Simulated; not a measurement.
# BiO8Be2Ag, r2SCAN: a self-consistent calculation at fixed positions

Program: an electronic-structure code (development build), plane waves with its own PAW datasets. The cell is a known structure type with other elements put in, at an estimated volume, with no exact symmetry. It was generated, and needn't be a real material.

## Input

Lengths are in Å, energies in eV and positions fractional. Keys for the starting density, mixing and convergence are left out.

```yaml
crystal:
  lattice:
    - [-0.08603709, 5.06904227, -0.0105729]
    - [4.92926026, -0.08603709, 0.07292799]
    - [2.33656999, 2.50383125, -6.02232591]
  atoms:
    - { symbol: Bi, position: [0.50065, 0.474701, 0.022086] }
    - { symbol: O, position: [0.184425, 0.360802, 0.845781] }
    - { symbol: O, position: [0.654299, 0.046366, 0.138441] }
    - { symbol: O, position: [0.926958, 0.838037, 0.874597] }
    - { symbol: O, position: [0.187153, 0.799273, 0.166868] }
    - { symbol: Be, position: [0.011541, 0.014362, 0.001136] }
    - { symbol: O, position: [0.741372, 0.42604, 0.6454] }
    - { symbol: O, position: [0.59167, 0.394643, 0.335541] }
    - { symbol: O, position: [0.556803, 0.924819, 0.679493] }
    - { symbol: O, position: [0.084906, 0.221644, 0.315753] }
    - { symbol: Ag, position: [0.244096, 0.745011, 0.480882] }
    - { symbol: Be, position: [0.735109, 0.249103, 0.505039] }
kpoints:
  mp_grid: { grid: [4, 4, 3], shift: [0.5, 0.5, 0.0] }
magnetization:
  spin_polarized: false
scf:
  occupations: { method: cold, width: 0.0616 }
  lower_state_search: "off"
hamiltonian:
  pseudopotentials: { kind: paw }
  xc: r2scan
basis:
  ecutwfc: 500
```

## Result

- Free energy: -24732.5881 eV per cell, -2061.0490 eV per atom (its zero depends on the PAW datasets)
- Energy extrapolated to zero smearing: -24732.5878 eV per cell
- Valence electrons: 86
- k-points at the start of the run: 24
- Spin: not polarised

Electrons near each atom are the smooth valence density's integral over a sphere (radii in Å: Bi 1.40, O 0.95, Be 1.31, Ag 1.40). The spheres may overlap, only waves up to 11 Å⁻¹ are summed, and the values aren't ionic charges.

| Atom | Electrons |
|---|---|
| Bi 1 | 12.43 |
| O 2 | 5.44 |
| O 3 | 5.44 |
| O 4 | 5.47 |
| O 5 | 5.43 |
| Be 6 | 3.67 |
| O 7 | 5.48 |
| O 8 | 5.50 |
| O 9 | 5.40 |
| O 10 | 5.42 |
| Ag 11 | 17.60 |
| Be 12 | 4.50 |

Long-wave Fourier components of the smooth valence density, as its integral over the cell times exp(-iG·r), in electrons:

| h k l | d, Å | Re | Im |
|---|---|---|---|
| 0 0 1 | 6.052 | -2.09 | -4.62 |
| 1 0 1 | 4.679 | -10.1 | 11.2 |
| 1 0 0 | 4.668 | -8.48 | -10.3 |
| 0 1 0 | 4.609 | -7.29 | 8.23 |
| 0 1 1 | 4.517 | -5.02 | -10.8 |
| 1 -1 0 | 3.594 | -6.61 | -1.74 |
| 1 1 1 | 3.473 | -7.30 | -2.42 |
| 0 1 -1 | 3.166 | 1.21 | -6.71 |
| 1 0 2 | 3.161 | 4.15 | 1.29 |
| 1 0 -1 | 3.151 | 2.88 | 6.30 |
| 1 -1 1 | 3.122 | 19.6 | 4.11 |
| 0 1 2 | 3.078 | -4.51 | 7.98 |
| 1 -1 -1 | 3.059 | 24.1 | -0.57 |
| 1 1 0 | 3.036 | 21.2 | 4.18 |

This state isn't known to be the ground state.
